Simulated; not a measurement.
# K2Au2S2, a composed functional: a self-consistent calculation at fixed positions

Program: an electronic-structure code (development build), plane waves with its own PAW datasets. The cell is a known structure type with other elements put in, at an estimated volume. It was generated, and needn't be a real material.

## Input

Lengths are in Å, energies in eV and positions fractional. Keys for the starting density, mixing and convergence are left out.

```yaml
crystal:
  lattice:
    - [3.258445, 3.984834, 0.0]
    - [3.258445, -3.984834, 0.0]
    - [0.0, 0.0, -6.474681]
  atoms:
    - { symbol: K, position: [0.3753, 0.6247, 0.75] }
    - { symbol: K, position: [0.6247, 0.3753, 0.25] }
    - { symbol: Au, position: [0.0, 0.0, 0.0] }
    - { symbol: Au, position: [0.0, 0.0, 0.5] }
    - { symbol: S, position: [0.8, 0.2, 0.75] }
    - { symbol: S, position: [0.2, 0.8, 0.25] }
kpoints:
  mp_grid: { grid: [4, 4, 3], shift: [0.5, 0.5, 0.5] }
magnetization:
  spin_polarized: false
scf:
  occupations: { method: fermi_dirac, width: 0.0936 }
  lower_state_search: "off"
hamiltonian:
  pseudopotentials: { kind: paw }
  xc: { exchange: slater, correlation: none }
basis:
  ecutwfc: 420
```

## Result

- Free energy: -29865.1585 eV per cell, -4977.5264 eV per atom (its zero depends on the PAW datasets)
- Energy extrapolated to zero smearing: -29865.1585 eV per cell
- Valence electrons: 68
- k-points at the start of the run: 12
- Spin: not polarised

Electrons near each atom are the smooth valence density's integral over a sphere (radii in Å: K 1.40, Au 1.40, S 1.32). The spheres may overlap, only waves up to 11 Å⁻¹ are summed, and the values aren't ionic charges.

| Atom | Electrons |
|---|---|
| K 1 | 7.80 |
| K 2 | 7.80 |
| Au 3 | 17.98 |
| Au 4 | 17.98 |
| S 5 | 5.46 |
| S 6 | 5.46 |

Long-wave Fourier components of the smooth valence density, as its integral over the cell times exp(-iG·r), in electrons:

| h k l | d, Å | Re | Im |
|---|---|---|---|
| 0 1 0 | 5.045 | 24.6 | 0.00 |
| 1 0 0 | 5.045 | 24.6 | 0.00 |
| 1 -1 0 | 3.985 | 22.2 | 0.00 |
| 0 1 1 | 3.979 | -1.57 | 0.00 |
| 0 1 -1 | 3.979 | 1.57 | 0.00 |
| 1 0 1 | 3.979 | 1.57 | 0.00 |
| 1 0 -1 | 3.979 | -1.57 | 0.00 |
| 1 -1 1 | 3.394 | -14.6 | 0.00 |
| 1 -1 -1 | 3.394 | 14.6 | 0.00 |
| 1 1 0 | 3.258 | 41.2 | 0.00 |
| 0 0 2 | 3.237 | 8.12 | 0.00 |
| 0 1 2 | 2.725 | 26.5 | 0.00 |
| 0 1 -2 | 2.725 | 26.5 | 0.00 |
| 1 0 2 | 2.725 | 26.5 | 0.00 |

This state isn't known to be the ground state.
